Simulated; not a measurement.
# Ir8Zr4, a composed functional: a self-consistent calculation at fixed positions

Program: an electronic-structure code (development build), plane waves with its own PAW datasets. The cell is a slab in vacuum. It was generated, and needn't be a real material.

## Input

Lengths are in Å, energies in eV and positions fractional. Keys for the starting density, mixing and convergence are left out.

```yaml
crystal:
  lattice:
    - [5.209912, 0.0, 0.0]
    - [-0.001084, 8.547638, 0.0]
    - [0.0, 0.0, 20.07487851]
  atoms:
    - { symbol: Ir, position: [0.005081, 0.26384, 0.54420998] }
    - { symbol: Ir, position: [0.246245, 0.748464, 0.57658523] }
    - { symbol: Ir, position: [0.524146, 0.250392, 0.54074358] }
    - { symbol: Ir, position: [0.4992, 0.741912, 0.46514467] }
    - { symbol: Ir, position: [0.247941, 0.24852, 0.42341477] }
    - { symbol: Ir, position: [0.0014, 0.753199, 0.46433244] }
    - { symbol: Zr, position: [0.782322, 0.068498, 0.42376889] }
    - { symbol: Zr, position: [0.730805, 0.561367, 0.57569516] }
    - { symbol: Zr, position: [0.737907, 0.454601, 0.42462094] }
    - { symbol: Zr, position: [0.746316, 0.934514, 0.57624656] }
    - { symbol: Ir, position: [0.267046, 0.009109, 0.501489] }
    - { symbol: Ir, position: [0.25739, 0.516429, 0.50520851] }
kpoints:
  mp_grid: { grid: [4, 2, 1], shift: [0.0, 0.5, 0.0] }
magnetization:
  spin_polarized: false
scf:
  occupations: { method: fermi_dirac, width: 0.0285 }
  lower_state_search: "off"
hamiltonian:
  pseudopotentials: { kind: paw }
  xc: { exchange: r2scan, correlation: pbe }
efield:
  axis: 3
  dipole_correction: true
  amplitude: -0.197
basis:
  ecutwfc: 500
```

## Result

- Free energy: -112343.9183 eV per cell, -9361.9932 eV per atom (its zero depends on the PAW datasets)
- Energy extrapolated to zero smearing: -112343.8961 eV per cell
- Valence electrons: 184
- k-points at the start of the run: 4
- Spin: not polarised

Electrons near each atom are the smooth valence density's integral over a sphere (radii in Å: Ir 1.40, Zr 1.40). The spheres may overlap, only waves up to 11 Å⁻¹ are summed, and the values aren't ionic charges.

| Atom | Electrons |
|---|---|
| Ir 1 | 15.97 |
| Ir 2 | 16.06 |
| Ir 3 | 16.02 |
| Ir 4 | 16.18 |
| Ir 5 | 15.87 |
| Ir 6 | 16.10 |
| Zr 7 | 9.72 |
| Zr 8 | 9.83 |
| Zr 9 | 9.74 |
| Zr 10 | 9.75 |
| Ir 11 | 16.07 |
| Ir 12 | 16.26 |

Long-wave Fourier components of the smooth valence density, as its integral over the cell times exp(-iG·r), in electrons:

| h k l | d, Å | Re | Im |
|---|---|---|---|
| 0 0 1 | 20.075 | -170 | 2.29 |
| 0 0 2 | 10.037 | 133 | -4.05 |
| 0 1 0 | 8.548 | -2.50 | 1.58 |
| 0 1 1 | 7.864 | -4.25 | -2.44 |
| 0 1 -1 | 7.864 | 8.97 | -1.17 |
| 0 0 3 | 6.692 | -85.0 | 4.98 |
| 0 1 2 | 6.508 | 6.64 | 3.63 |
| 0 1 -2 | 6.508 | -10.6 | 1.26 |
| 0 1 3 | 5.269 | -2.37 | -4.94 |
| 0 1 -3 | 5.269 | 5.16 | -1.77 |
| 1 0 0 | 5.210 | -1.66 | -19.2 |
| 1 0 1 | 5.043 | 1.77 | 18.9 |
| 1 0 -1 | 5.043 | 1.79 | 20.5 |
| 0 0 4 | 5.019 | 37.6 | -5.05 |

This state isn't known to be the ground state.
